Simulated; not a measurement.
# F12Cd2Pt2, PBE: a self-consistent calculation at fixed positions

Program: an electronic-structure code (development build), plane waves with its own PAW datasets. The cell is a slab in vacuum. It was generated, and needn't be a real material.

## Input

Lengths are in Å, energies in eV and positions fractional. Keys for the starting density, mixing and convergence are left out.

```yaml
crystal:
  lattice:
    - [5.233441, 0.0, 0.0]
    - [-2.84126, -5.020785, 0.0]
    - [0.0, 0.0, 24.96530153]
  atoms:
    - { symbol: F, position: [0.940429, 0.987694, 0.46146393] }
    - { symbol: F, position: [0.512377, 0.192688, 0.6266137] }
    - { symbol: F, position: [0.892982, 0.800594, 0.34421328] }
    - { symbol: F, position: [0.464026, 0.038744, 0.5140317] }
    - { symbol: F, position: [0.465527, 0.894278, 0.40357893] }
    - { symbol: F, position: [0.03333, 0.129692, 0.57553138] }
    - { symbol: F, position: [0.494593, 0.346085, 0.4320738] }
    - { symbol: F, position: [0.100027, 0.594897, 0.60503831] }
    - { symbol: F, position: [0.942091, 0.268106, 0.38637606] }
    - { symbol: F, position: [0.543594, 0.529479, 0.55623569] }
    - { symbol: F, position: [0.969243, 0.429472, 0.48925868] }
    - { symbol: F, position: [0.573857, 0.679758, 0.65578672] }
    - { symbol: Cd, position: [0.415336, 0.546088, 0.36292909] }
    - { symbol: Cd, position: [0.005894, 0.767899, 0.53179934] }
    - { symbol: Pt, position: [0.712222, 0.150544, 0.44768473] }
    - { symbol: Pt, position: [0.311113, 0.398832, 0.61853169] }
kpoints:
  mp_grid: { grid: [4, 4, 1], shift: [0.5, 0.5, 0.0] }
magnetization:
  spin_polarized: false
scf:
  occupations: { method: fermi_dirac }
hamiltonian:
  pseudopotentials: { kind: paw }
  xc: pbe
basis:
  ecutwfc: 420
efield:
  axis: 3
  dipole_correction: true
```

## Result

- Free energy: -51243.6775 eV per cell, -3202.7298 eV per atom (its zero depends on the PAW datasets)
- Energy extrapolated to zero smearing: -51243.5970 eV per cell
- Valence electrons: 160
- k-points at the start of the run: 8
- Spin: not polarised

Electrons near each atom are the smooth valence density's integral over a sphere (radii in Å: F 0.96, Cd 1.40, Pt 1.40). The spheres may overlap, only waves up to 11 Å⁻¹ are summed, and the values aren't ionic charges.

| Atom | Electrons |
|---|---|
| F 1 | 6.74 |
| F 2 | 6.64 |
| F 3 | 6.59 |
| F 4 | 6.69 |
| F 5 | 6.85 |
| F 6 | 6.77 |
| F 7 | 6.69 |
| F 8 | 6.70 |
| F 9 | 6.76 |
| F 10 | 6.71 |
| F 11 | 6.81 |
| F 12 | 6.77 |
| Cd 13 | 18.47 |
| Cd 14 | 18.60 |
| Pt 15 | 18.19 |
| Pt 16 | 17.78 |

Long-wave Fourier components of the smooth valence density, as its integral over the cell times exp(-iG·r), in electrons:

| h k l | d, Å | Re | Im |
|---|---|---|---|
| 0 0 1 | 24.965 | -131 | -2.85 |
| 0 0 2 | 12.483 | 63.3 | 2.69 |
| 0 0 3 | 8.322 | 3.32 | 0.48 |
| 0 0 4 | 6.241 | -35.0 | -3.60 |
| 0 1 0 | 5.021 | -15.3 | -4.02 |
| 0 0 5 | 4.993 | 26.4 | 3.50 |
| 0 1 1 | 4.922 | 9.55 | 0.42 |
| 0 1 -1 | 4.922 | 4.65 | 11.0 |
| 1 -1 0 | 4.725 | 13.7 | 9.76 |
| 0 1 2 | 4.658 | 12.4 | 2.48 |
| 0 1 -2 | 4.658 | 10.7 | -17.5 |
| 1 -1 1 | 4.642 | 4.27 | 0.89 |
| 1 -1 -1 | 4.642 | -14.4 | -7.76 |
| 1 0 0 | 4.555 | -8.49 | -1.23 |

This state isn't known to be the ground state.
